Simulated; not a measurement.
# Bi4Cu2O8, r2SCAN: a self-consistent calculation at fixed positions

Program: an electronic-structure code (development build), plane waves with its own PAW datasets. The cell is a crystal's, with a point defect. It was generated, and needn't be a real material.

## Input

Lengths are in Å, energies in eV and positions fractional. Keys for the starting density, mixing and convergence are left out.

```yaml
crystal:
  lattice:
    - [0.056616, -0.076442, 6.033753]
    - [4.291119, -4.341661, 3.113975]
    - [4.365309, 4.472468, -3.031344]
  atoms:
    - { symbol: Bi, position: [0.147402, 0.994882, 0.020744] }
    - { symbol: Cu, position: [0.6802, 0.986515, 0.014156] }
    - { symbol: Bi, position: [0.351849, 0.845654, 0.521803] }
    - { symbol: Bi, position: [0.181256, 0.491918, 0.848431] }
    - { symbol: Bi, position: [0.647544, 0.168764, 0.500476] }
    - { symbol: Cu, position: [0.829898, 0.508483, 0.172591] }
    - { symbol: O, position: [0.829581, 0.874681, 0.265679] }
    - { symbol: O, position: [0.764769, 0.683489, 0.878238] }
    - { symbol: O, position: [0.47603, 0.084755, 0.686023] }
    - { symbol: O, position: [0.544217, 0.325682, 0.101951] }
    - { symbol: O, position: [0.244125, 0.111262, 0.2894] }
    - { symbol: O, position: [0.364809, 0.705779, 0.093915] }
    - { symbol: O, position: [0.047712, 0.893592, 0.702025] }
    - { symbol: O, position: [0.948879, 0.298512, 0.887974] }
kpoints:
  mp_grid: { grid: [4, 3, 3], shift: [0.5, 0.0, 0.5] }
magnetization:
  spin_polarized: false
scf:
  occupations: { method: fermi_dirac }
  lower_state_search: "off"
hamiltonian:
  pseudopotentials: { kind: paw }
  xc: r2scan
basis:
  ecutwfc: 500
```

## Result

- Free energy: -67440.4080 eV per cell, -4817.1720 eV per atom (its zero depends on the PAW datasets)
- Energy extrapolated to zero smearing: -67440.3410 eV per cell
- Valence electrons: 146
- k-points at the start of the run: 18
- Spin: not polarised

Electrons near each atom are the smooth valence density's integral over a sphere (radii in Å: Bi 1.40, Cu 1.40, O 0.95). The spheres may overlap, only waves up to 11 Å⁻¹ are summed, and the values aren't ionic charges.

| Atom | Electrons |
|---|---|
| Bi 1 | 13.86 |
| Cu 2 | 19.23 |
| Bi 3 | 12.67 |
| Bi 4 | 12.71 |
| Bi 5 | 12.56 |
| Cu 6 | 17.96 |
| O 7 | 5.62 |
| O 8 | 5.56 |
| O 9 | 5.71 |
| O 10 | 5.61 |
| O 11 | 5.84 |
| O 12 | 5.81 |
| O 13 | 5.67 |
| O 14 | 5.62 |

Long-wave Fourier components of the smooth valence density, as the integral over the cell of the density times exp(-iG·r), in electrons:

| h k l | d, Å | Re | Im |
|---|---|---|---|
| 0 0 1 | 6.242 | 32.6 | -6.38 |
| 0 1 0 | 6.055 | 22.3 | 2.82 |
| 1 1 -1 | 5.024 | 4.27 | -0.24 |
| 1 1 0 | 4.994 | -8.61 | 0.55 |
| 1 0 0 | 4.904 | -1.46 | 12.6 |
| 1 0 -1 | 4.903 | -1.56 | 10.5 |
| 0 1 -1 | 4.366 | -8.33 | -1.26 |
| 0 1 1 | 4.326 | -8.45 | 7.20 |
| 1 1 -2 | 3.325 | 24.2 | 17.2 |
| 1 1 1 | 3.299 | -23.6 | 1.56 |
| 1 2 -1 | 3.293 | -23.3 | 1.71 |
| 1 0 1 | 3.281 | 27.4 | 13.8 |
| 1 0 -2 | 3.280 | -30.2 | -8.70 |
| 1 2 0 | 3.276 | 18.4 | 16.8 |

This state isn't known to be the ground state.
